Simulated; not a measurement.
# Bi2Te6In3, r2SCAN: a self-consistent calculation at fixed positions

Program: an electronic-structure code (development build), plane waves with its own PAW datasets. The cell is a known structure type with other elements put in, then strained and with its atoms displaced. It was generated, and needn't be a real material.

## Input

Lengths are in Å, energies in eV and positions fractional. Keys for the starting density, mixing and convergence are left out.

```yaml
crystal:
  lattice:
    - [2.120028, 3.6922, 0.02087]
    - [-2.123964, 3.694472, 0.005138]
    - [0.077291, -2.389701, 20.132645]
  atoms:
    - { symbol: Bi, position: [0.006794, 0.026709, 0.003169] }
    - { symbol: Te, position: [0.069755, 0.087385, 0.259044] }
    - { symbol: Te, position: [0.364893, 0.386029, 0.093894] }
    - { symbol: Te, position: [0.651268, 0.627658, 0.915524] }
    - { symbol: Bi, position: [0.302779, 0.265027, 0.82392] }
    - { symbol: Te, position: [0.891798, 0.937165, 0.737407] }
    - { symbol: Te, position: [0.795241, 0.814286, 0.431722] }
    - { symbol: In, position: [0.752453, 0.727289, 0.172129] }
    - { symbol: In, position: [0.450885, 0.460162, 0.350827] }
    - { symbol: Te, position: [0.232593, 0.203776, 0.555293] }
    - { symbol: In, position: [0.547728, 0.572747, 0.647951] }
kpoints:
  mp_grid: { grid: [5, 5, 1], shift: [0.0, 0.5, 0.5] }
magnetization:
  spin_polarized: false
scf:
  occupations: { method: fermi_dirac, width: 0.0984 }
  lower_state_search: "off"
hamiltonian:
  pseudopotentials: { kind: paw }
  xc: r2scan
basis:
  ecutwfc: 500
```

## Result

- Free energy: -83627.8529 eV per cell, -7602.5321 eV per atom (its zero depends on the PAW datasets)
- Energy extrapolated to zero smearing: -83627.7776 eV per cell
- Valence electrons: 165
- k-points at the start of the run: 13
- Spin: not polarised

Electrons near each atom are the smooth valence density's integral over a sphere (radii in Å: Bi 1.40, Te 1.40, In 1.40). The spheres may overlap, only waves up to 11 Å⁻¹ are summed, and the values aren't ionic charges.

| Atom | Electrons |
|---|---|
| Bi 1 | 12.85 |
| Te 2 | 14.17 |
| Te 3 | 14.22 |
| Te 4 | 14.20 |
| Bi 5 | 12.86 |
| Te 6 | 14.17 |
| Te 7 | 14.07 |
| In 8 | 11.48 |
| In 9 | 11.36 |
| Te 10 | 14.02 |
| In 11 | 11.35 |

Long-wave Fourier components of the smooth valence density, as its integral over the cell times exp(-iG·r), in electrons:

| h k l | d, Å | Re | Im |
|---|---|---|---|
| 0 0 1 | 20.140 | 7.45 | -0.49 |
| 0 0 2 | 10.070 | -3.63 | 0.73 |
| 0 0 3 | 6.713 | 1.81 | -2.44 |
| 0 0 4 | 5.035 | -3.52 | 0.38 |
| 0 0 5 | 4.028 | 3.33 | 3.72 |
| 1 1 -1 | 3.685 | 6.67 | 0.26 |
| 0 1 0 | 3.674 | 1.85 | -1.87 |
| 1 0 0 | 3.674 | -1.09 | 1.90 |
| 1 1 0 | 3.669 | -3.48 | 2.79 |
| 0 1 -1 | 3.656 | -4.62 | -2.60 |
| 1 0 -1 | 3.647 | 2.39 | 5.48 |
| 1 0 1 | 3.582 | 0.44 | -3.53 |
| 1 1 -2 | 3.582 | -9.67 | -2.57 |
| 0 1 1 | 3.574 | -2.43 | 0.15 |

This state isn't known to be the ground state.
